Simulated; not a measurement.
# Sb2Rh2Mn2, r2SCAN: a self-consistent calculation at fixed positions

Program: an electronic-structure code (development build), plane waves with its own PAW datasets. The cell is a crystal's, with a point defect. It was generated, and needn't be a real material.

## Input

Lengths are in Å, energies in eV and positions fractional. Keys for the starting density, mixing and convergence are left out.

```yaml
crystal:
  lattice:
    - [-2.912894, -0.067664, 3.014353]
    - [3.015572, -0.054407, 3.117031]
    - [0.013257, 6.153067, -0.122071]
  atoms:
    - { symbol: Sb, position: [0.00382, 0.02519, 0.010848] }
    - { symbol: Rh, position: [0.52059, 0.450597, 0.512807] }
    - { symbol: Rh, position: [0.981796, 0.506012, 0.261525] }
    - { symbol: Sb, position: [0.48339, 0.994449, 0.748375] }
    - { symbol: Mn, position: [0.991193, 0.014989, 0.498444] }
    - { symbol: Mn, position: [0.488222, 0.495715, 0.00683] }
kpoints:
  mp_grid: { grid: [4, 4, 3], shift: [0.0, 0.5, 0.5] }
magnetization:
  spin_polarized: false
scf:
  occupations: { method: fermi_dirac }
  lower_state_search: "off"
hamiltonian:
  pseudopotentials: { kind: paw }
  xc: r2scan
basis:
  ecutwfc: 500
```

## Result

- Free energy: -33631.0292 eV per cell, -5605.1715 eV per atom (its zero depends on the PAW datasets)
- Energy extrapolated to zero smearing: -33630.8550 eV per cell
- Valence electrons: 94
- k-points at the start of the run: 24
- Spin: not polarised

Electrons near each atom are the smooth valence density's integral over a sphere (radii in Å: Sb 1.40, Rh 1.40, Mn 1.40). The spheres may overlap, only waves up to 11 Å⁻¹ are summed, and the values aren't ionic charges.

| Atom | Electrons |
|---|---|
| Sb 1 | 13.31 |
| Rh 2 | 16.27 |
| Rh 3 | 16.42 |
| Sb 4 | 13.56 |
| Mn 5 | 14.43 |
| Mn 6 | 14.39 |

Long-wave Fourier components of the smooth valence density, as its integral over the cell times exp(-iG·r), in electrons:

| h k l | d, Å | Re | Im |
|---|---|---|---|
| 0 0 1 | 6.149 | -3.49 | -2.56 |
| 0 1 0 | 4.334 | -4.01 | -6.53 |
| 1 0 0 | 4.188 | 0.02 | 1.58 |
| 0 1 -1 | 3.583 | -0.85 | -18.1 |
| 1 0 -1 | 3.513 | -3.79 | 19.7 |
| 0 1 1 | 3.503 | -0.39 | 23.5 |
| 1 0 1 | 3.413 | 0.57 | -25.9 |
| 0 0 2 | 3.075 | 20.9 | -2.36 |
| 1 1 0 | 3.062 | 20.7 | -1.11 |
| 1 -1 0 | 2.963 | 19.5 | -3.57 |
| 1 1 -1 | 2.786 | -1.08 | -3.32 |
| 1 1 1 | 2.699 | -0.72 | -0.36 |
| 1 -1 -1 | 2.675 | 0.51 | 3.10 |
| 1 -1 1 | 2.664 | -0.31 | 5.43 |

This state isn't known to be the ground state.
